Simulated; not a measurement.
# Cd2OPS6, PBEsol: a self-consistent calculation at fixed positions

Program: an electronic-structure code (development build), plane waves with its own PAW datasets. The cell is a crystal's, with a point defect. It was generated, and needn't be a real material.

## Input

Lengths are in Å, energies in eV and positions fractional. Keys for the starting density, mixing and convergence are left out.

```yaml
crystal:
  lattice:
    - [3.045411, 5.227484, 0.093495]
    - [-2.919648, 5.154874, 0.119314]
    - [-2.988519, 1.822333, 6.469706]
  atoms:
    - { symbol: Cd, position: [0.378656, 0.307411, 0.995908] }
    - { symbol: Cd, position: [0.674066, 0.647149, 0.002998] }
    - { symbol: O, position: [0.063769, 0.876151, 0.184665] }
    - { symbol: P, position: [0.927729, 0.081064, 0.848611] }
    - { symbol: S, position: [0.811794, 0.072699, 0.290465] }
    - { symbol: S, position: [0.140183, 0.500669, 0.248428] }
    - { symbol: S, position: [0.391021, 0.853879, 0.26194] }
    - { symbol: S, position: [0.232873, 0.856768, 0.748938] }
    - { symbol: S, position: [0.92276, 0.477524, 0.7597] }
    - { symbol: S, position: [0.606358, 0.116908, 0.752898] }
kpoints:
  mp_grid: { grid: [4, 4, 3], shift: [0.5, 0.0, 0.5] }
magnetization:
  spin_polarized: false
scf:
  occupations: { method: fermi_dirac }
  lower_state_search: "off"
hamiltonian:
  pseudopotentials: { kind: paw }
  xc: pbesol
basis:
  ecutwfc: 420
```

## Result

- Free energy: -22975.2102 eV per cell, -2297.5210 eV per atom (its zero depends on the PAW datasets)
- Energy extrapolated to zero smearing: -22975.1448 eV per cell
- Valence electrons: 87
- k-points at the start of the run: 24
- Spin: not polarised

Electrons near each atom are the smooth valence density's integral over a sphere (radii in Å: Cd 1.40, O 0.95, P 1.39, S 1.32). The spheres may overlap, only waves up to 11 Å⁻¹ are summed, and the values aren't ionic charges.

| Atom | Electrons |
|---|---|
| Cd 1 | 18.85 |
| Cd 2 | 18.81 |
| O 3 | 5.61 |
| P 4 | 5.33 |
| S 5 | 5.31 |
| S 6 | 5.27 |
| S 7 | 5.14 |
| S 8 | 5.46 |
| S 9 | 5.34 |
| S 10 | 5.58 |

Long-wave Fourier components of the smooth valence density, as its integral over the cell times exp(-iG·r), in electrons:

| h k l | d, Å | Re | Im |
|---|---|---|---|
| 0 0 1 | 6.417 | 39.2 | -1.61 |
| 1 0 0 | 5.059 | -10.3 | 1.03 |
| 0 1 1 | 4.979 | -7.46 | -3.12 |
| 1 1 0 | 4.958 | -5.87 | 3.28 |
| 1 1 1 | 4.646 | -7.53 | -2.28 |
| 1 0 -1 | 4.569 | -11.2 | 4.85 |
| 0 1 0 | 4.466 | -5.97 | 1.16 |
| 1 0 1 | 3.562 | -18.6 | -0.08 |
| 0 1 2 | 3.555 | -14.5 | -4.08 |
| 1 1 -1 | 3.459 | -12.7 | 3.48 |
| 0 0 2 | 3.209 | 7.91 | 0.98 |
| 1 1 2 | 3.154 | -14.7 | -2.00 |
| 1 0 -2 | 3.082 | -18.1 | 6.11 |
| 0 1 -1 | 3.036 | -16.6 | 0.58 |

This state isn't known to be the ground state.
